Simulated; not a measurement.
# O4Er2Rb2, PBE +U: a self-consistent calculation at fixed positions

Program: an electronic-structure code (development build), plane waves with its own PAW datasets. The cell matches entry 1528050 of the Crystallography Open Database, at 1.015 times its volume per atom.

## Input

Lengths are in Å, energies in eV and positions fractional. Keys for the starting density, mixing and convergence are left out.

```yaml
crystal:
  lattice:
    - [3.46744539, 2.00193211, 12.99873919]
    - [-1.7337227, 1.00096605, 6.49936959]
    - [0.0, -2.00193211, 6.49936959]
  atoms:
    - { symbol: O, position: [0.1115, 0.223, 0.223] }
    - { symbol: O, position: [0.6115, 0.223, 0.223] }
    - { symbol: O, position: [0.3885, 0.777, 0.777] }
    - { symbol: O, position: [0.8885, 0.777, 0.777] }
    - { symbol: Er, position: [0.25, 0.5, 0.5] }
    - { symbol: Er, position: [0.75, 0.5, 0.5] }
    - { symbol: Rb, position: [0.0, 0.0, 0.0] }
    - { symbol: Rb, position: [0.5, 0.0, 0.0] }
kpoints:
  mp_grid: { grid: [3, 6, 6], shift: [0.5, 0.5, 0.5] }
magnetization:
  spin_polarized: true
scf:
  occupations: { method: fermi_dirac }
hamiltonian:
  pseudopotentials: { kind: paw }
  xc: pbe
  hubbard:
    projectors: all-electron-ortho-atomic
    sites: [{ species: Er, l: f, u_eff: 5.24 }]
basis:
  ecutwfc: 420
```

## Result

- Free energy: -32988.6364 eV per cell, -4123.5796 eV per atom (its zero depends on the PAW datasets)
- Energy extrapolated to zero smearing: -32988.6364 eV per cell
- Valence electrons: 86
- k-points at the start of the run: 54 (the crystal's symmetry wasn't imposed)
- Spin: collinear
- Total spin moment of the cell: about 0.0 μB

Electrons near each atom are the smooth valence density's integral over a sphere (radii in Å: O 0.95, Er 1.40, Rb 1.40). The spheres may overlap, only waves up to 11 Å⁻¹ are summed, and the values aren't ionic charges. The spin moments are the program's own, from other spheres that don't overlap.

| Atom | Electrons | Spin moment, μB |
|---|---|---|
| O 1 | 5.68 | 0.00 |
| O 2 | 5.68 | 0.00 |
| O 3 | 5.68 | 0.00 |
| O 4 | 5.68 | 0.00 |
| Er 5 | 20.03 | -2.95 |
| Er 6 | 20.03 | 2.95 |
| Rb 7 | 7.52 | 0.00 |
| Rb 8 | 7.52 | 0.00 |

Long-wave Fourier components of the smooth valence density, as its integral over the cell times exp(-iG·r), in electrons:

| h k l | d, Å | Re | Im |
|---|---|---|---|
| 2 1 1 | 6.499 | -35.9 | 0.00 |
| 4 2 2 | 3.250 | 29.2 | 0.00 |
| 0 0 1 | 2.968 | -17.2 | 0.00 |
| 2 0 0 | 2.968 | -17.2 | 0.00 |
| 0 1 0 | 2.968 | -17.2 | 0.00 |
| 2 1 0 | 2.870 | 19.0 | 0.00 |
| 2 0 1 | 2.870 | 19.0 | 0.00 |
| 0 1 1 | 2.870 | 19.0 | 0.00 |
| 2 1 2 | 2.557 | 45.0 | 0.00 |
| 4 1 1 | 2.557 | 45.0 | 0.00 |
| 2 2 1 | 2.557 | 45.0 | 0.00 |
| 4 2 1 | 2.379 | -7.27 | 0.00 |
| 4 1 2 | 2.379 | -7.27 | 0.00 |
| 2 2 2 | 2.379 | -7.27 | 0.00 |

This state isn't known to be the ground state. An open f shell has many self-consistent states, and a run often ends in a higher one.
